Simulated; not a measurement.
# Be2Zr2Ga2, a composed functional: a self-consistent calculation at fixed positions

Program: an electronic-structure code (development build), plane waves with its own PAW datasets. The cell is a known structure type with other elements put in, at an estimated volume. It was generated, and needn't be a real material.

## Input

Lengths are in Å, energies in eV and positions fractional. Keys for the starting density, mixing and convergence are left out.

```yaml
crystal:
  lattice:
    - [3.974356, 0.0, 0.0]
    - [-1.987178, 3.441894, 0.0]
    - [0.0, 0.0, 6.447566]
  atoms:
    - { symbol: Be, position: [0.3333, 0.6667, 0.0] }
    - { symbol: Be, position: [0.6666, 0.3333, 0.5] }
    - { symbol: Zr, position: [0.0, 0.0, 0.159] }
    - { symbol: Zr, position: [0.0, 0.0, 0.659] }
    - { symbol: Ga, position: [0.3333, 0.6667, 0.391] }
    - { symbol: Ga, position: [0.6666, 0.3333, 0.891] }
kpoints:
  mp_grid: { grid: [5, 5, 3], shift: [0.0, 0.0, 0.5] }
magnetization:
  spin_polarized: false
scf:
  occupations: { method: cold, width: 0.1279 }
  lower_state_search: "off"
hamiltonian:
  pseudopotentials: { kind: paw }
  xc:
    exchange: { pbe: { weight: 1.0, kappa: 0.936, mu: 0.1643 } }
    correlation: pbesol
basis:
  ecutwfc: 420
```

## Result

- Free energy: -16027.4315 eV per cell, -2671.2386 eV per atom (its zero depends on the PAW datasets)
- Energy extrapolated to zero smearing: -16027.4255 eV per cell
- Valence electrons: 54
- k-points at the start of the run: 24
- Spin: not polarised

Electrons near each atom are the smooth valence density's integral over a sphere (radii in Å: Be 1.31, Zr 1.40, Ga 1.40). The spheres may overlap, only waves up to 11 Å⁻¹ are summed, and the values aren't ionic charges.

| Atom | Electrons |
|---|---|
| Be 1 | 2.20 |
| Be 2 | 2.20 |
| Zr 3 | 10.21 |
| Zr 4 | 10.21 |
| Ga 5 | 12.47 |
| Ga 6 | 12.47 |

Long-wave Fourier components of the smooth valence density, as its integral over the cell times exp(-iG·r), in electrons:

| h k l | d, Å | Re | Im |
|---|---|---|---|
| 0 1 0 | 3.442 | 3.16 | 0.00 |
| 1 0 0 | 3.442 | 3.16 | 0.00 |
| 1 -1 0 | 3.442 | 3.16 | 0.00 |
| 0 0 2 | 3.224 | 0.03 | 6.90 |
| 0 1 1 | 3.036 | 10.1 | -11.2 |
| 0 1 -1 | 3.036 | -10.1 | -11.2 |
| 1 0 1 | 3.036 | -10.1 | 11.2 |
| 1 0 -1 | 3.036 | 10.1 | 11.2 |
| 1 -1 1 | 3.036 | 10.1 | -11.2 |
| 1 -1 -1 | 3.036 | -10.1 | -11.2 |
| 0 1 2 | 2.353 | -5.24 | -15.2 |
| 0 1 -2 | 2.353 | -5.24 | 15.2 |
| 1 0 2 | 2.353 | -5.24 | -15.2 |
| 1 0 -2 | 2.353 | -5.25 | 15.2 |

This state isn't known to be the ground state.
